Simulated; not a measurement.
# Au2Ge2Sr2, r2SCAN: a self-consistent calculation at fixed positions

Program: an electronic-structure code (development build), plane waves with its own PAW datasets. The cell is a known structure type with other elements put in, then strained and with its atoms displaced. It was generated, and needn't be a real material.

## Input

Lengths are in Å, energies in eV and positions fractional. Keys for the starting density, mixing and convergence are left out.

```yaml
crystal:
  lattice:
    - [-2.279901, 3.4992, 3.768467]
    - [4.464859, -0.009887, -0.045961]
    - [2.264314, 3.741482, -3.998722]
  atoms:
    - { symbol: Au, position: [0.906385, 0.70502, 0.54694] }
    - { symbol: Au, position: [0.439511, 0.641123, 0.130958] }
    - { symbol: Ge, position: [0.293796, 0.988184, 0.308287] }
    - { symbol: Ge, position: [0.683122, 0.990066, 0.717993] }
    - { symbol: Sr, position: [0.323705, 0.345866, 0.690839] }
    - { symbol: Sr, position: [0.901246, 0.391808, 0.091642] }
kpoints:
  mp_grid: { grid: [4, 5, 4], shift: [0.5, 0.0, 0.0] }
magnetization:
  spin_polarized: false
scf:
  occupations: { method: fermi_dirac }
  lower_state_search: "off"
hamiltonian:
  pseudopotentials: { kind: paw }
  xc: r2scan
basis:
  ecutwfc: 500
```

## Result

- Free energy: -42046.2709 eV per cell, -7007.7118 eV per atom (its zero depends on the PAW datasets)
- Energy extrapolated to zero smearing: -42046.2356 eV per cell
- Valence electrons: 86
- k-points at the start of the run: 40
- Spin: not polarised

Electrons near each atom are the smooth valence density's integral over a sphere (radii in Å: Au 1.40, Ge 1.40, Sr 1.40). The spheres may overlap, only waves up to 11 Å⁻¹ are summed, and the values aren't ionic charges.

| Atom | Electrons |
|---|---|
| Au 1 | 18.06 |
| Au 2 | 18.10 |
| Ge 3 | 13.21 |
| Ge 4 | 13.08 |
| Sr 5 | 8.22 |
| Sr 6 | 8.21 |

Long-wave Fourier components of the smooth valence density, as its integral over the cell times exp(-iG·r), in electrons:

| h k l | d, Å | Re | Im |
|---|---|---|---|
| 0 0 1 | 5.451 | -7.85 | -3.65 |
| 1 0 0 | 5.111 | -7.15 | 0.03 |
| 1 -1 -1 | 3.898 | 0.29 | 17.0 |
| 1 0 -1 | 3.854 | 5.90 | -10.5 |
| 0 1 0 | 3.829 | 1.11 | 17.2 |
| 1 -1 0 | 3.807 | 0.74 | 1.17 |
| 0 1 1 | 3.789 | -4.39 | -2.00 |
| 1 0 1 | 3.615 | -31.3 | 1.79 |
| 1 -1 -2 | 2.774 | -11.3 | -6.34 |
| 0 1 -1 | 2.731 | -13.6 | -9.61 |
| 0 0 2 | 2.726 | -8.52 | -20.7 |
| 0 1 2 | 2.688 | -7.59 | 23.4 |
| 2 -1 -1 | 2.687 | -13.6 | -4.82 |
| 1 -1 1 | 2.678 | -10.3 | 22.0 |

This state isn't known to be the ground state.
